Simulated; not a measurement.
# Sn4CaBaO8, LDA: a self-consistent calculation at fixed positions

Program: an electronic-structure code (development build), plane waves with its own PAW datasets. The cell is a known structure type with other elements put in, then strained and with its atoms displaced. It was generated, and needn't be a real material.

## Input

Lengths are in Å, energies in eV and positions fractional. Keys for the starting density, mixing and convergence are left out.

```yaml
crystal:
  lattice:
    - [-0.000525, -0.000371, 5.534522]
    - [4.426528, -4.936689, 2.767173]
    - [4.42595, 4.9357, -2.768012]
  atoms:
    - { symbol: Sn, position: [0.615008, 0.142286, 0.463677] }
    - { symbol: Sn, position: [0.306575, 0.870215, 0.568261] }
    - { symbol: Sn, position: [0.629955, 0.553657, 0.901355] }
    - { symbol: Sn, position: [0.259911, 0.451669, 0.107855] }
    - { symbol: Ca, position: [0.952461, 0.518605, 0.505785] }
    - { symbol: Ba, position: [0.019801, 0.005335, 0.00063] }
    - { symbol: O, position: [0.255795, 0.115295, 0.469594] }
    - { symbol: O, position: [0.957719, 0.893902, 0.541688] }
    - { symbol: O, position: [0.288394, 0.545318, 0.885547] }
    - { symbol: O, position: [0.962732, 0.469876, 0.139934] }
    - { symbol: O, position: [0.401843, 0.679471, 0.332112] }
    - { symbol: O, position: [0.721542, 0.339858, 0.655177] }
    - { symbol: O, position: [0.576801, 0.181832, 0.191183] }
    - { symbol: O, position: [0.559154, 0.789974, 0.812791] }
kpoints:
  mp_grid: { grid: [4, 3, 3], shift: [0.5, 0.0, 0.0] }
magnetization:
  spin_polarized: false
scf:
  occupations: { method: fermi_dirac, width: 0.0136 }
  lower_state_search: "off"
hamiltonian:
  pseudopotentials: { kind: paw }
  xc: lda
basis:
  ecutwfc: 420
```

## Result

- Free energy: -35509.9223 eV per cell, -2536.4230 eV per atom (its zero depends on the PAW datasets)
- Energy extrapolated to zero smearing: -35509.9205 eV per cell
- Valence electrons: 124
- k-points at the start of the run: 18
- Spin: not polarised

Electrons near each atom are the smooth valence density's integral over a sphere (radii in Å: Sn 1.40, Ca 1.40, Ba 1.40, O 0.95). The spheres may overlap, only waves up to 11 Å⁻¹ are summed, and the values aren't ionic charges.

| Atom | Electrons |
|---|---|
| Sn 1 | 13.04 |
| Sn 2 | 13.49 |
| Sn 3 | 13.30 |
| Sn 4 | 13.36 |
| Ca 5 | 8.29 |
| Ba 6 | 7.28 |
| O 7 | 5.67 |
| O 8 | 5.79 |
| O 9 | 5.77 |
| O 10 | 5.92 |
| O 11 | 5.63 |
| O 12 | 5.74 |
| O 13 | 5.65 |
| O 14 | 5.88 |

Long-wave Fourier components of the smooth valence density, as its integral over the cell times exp(-iG·r), in electrons:

| h k l | d, Å | Re | Im |
|---|---|---|---|
| 0 1 0 | 6.591 | -11.9 | 1.37 |
| 0 0 1 | 6.590 | -9.38 | 1.41 |
| 0 1 -1 | 4.936 | -13.5 | 0.01 |
| 1 1 -1 | 4.828 | -17.4 | -6.41 |
| 1 0 0 | 4.827 | -13.1 | -5.74 |
| 1 0 -1 | 4.693 | 9.35 | 2.25 |
| 1 1 0 | 4.692 | 9.81 | -1.38 |
| 0 1 1 | 4.426 | -40.5 | 2.97 |
| 1 2 -1 | 3.401 | -10.9 | 1.26 |
| 1 -1 0 | 3.401 | -12.5 | -1.34 |
| 1 1 -2 | 3.401 | -9.39 | -2.06 |
| 1 0 1 | 3.401 | -8.62 | -4.50 |
| 0 2 0 | 3.296 | 19.1 | -3.49 |
| 0 0 2 | 3.295 | 25.3 | -4.19 |

This state isn't known to be the ground state.
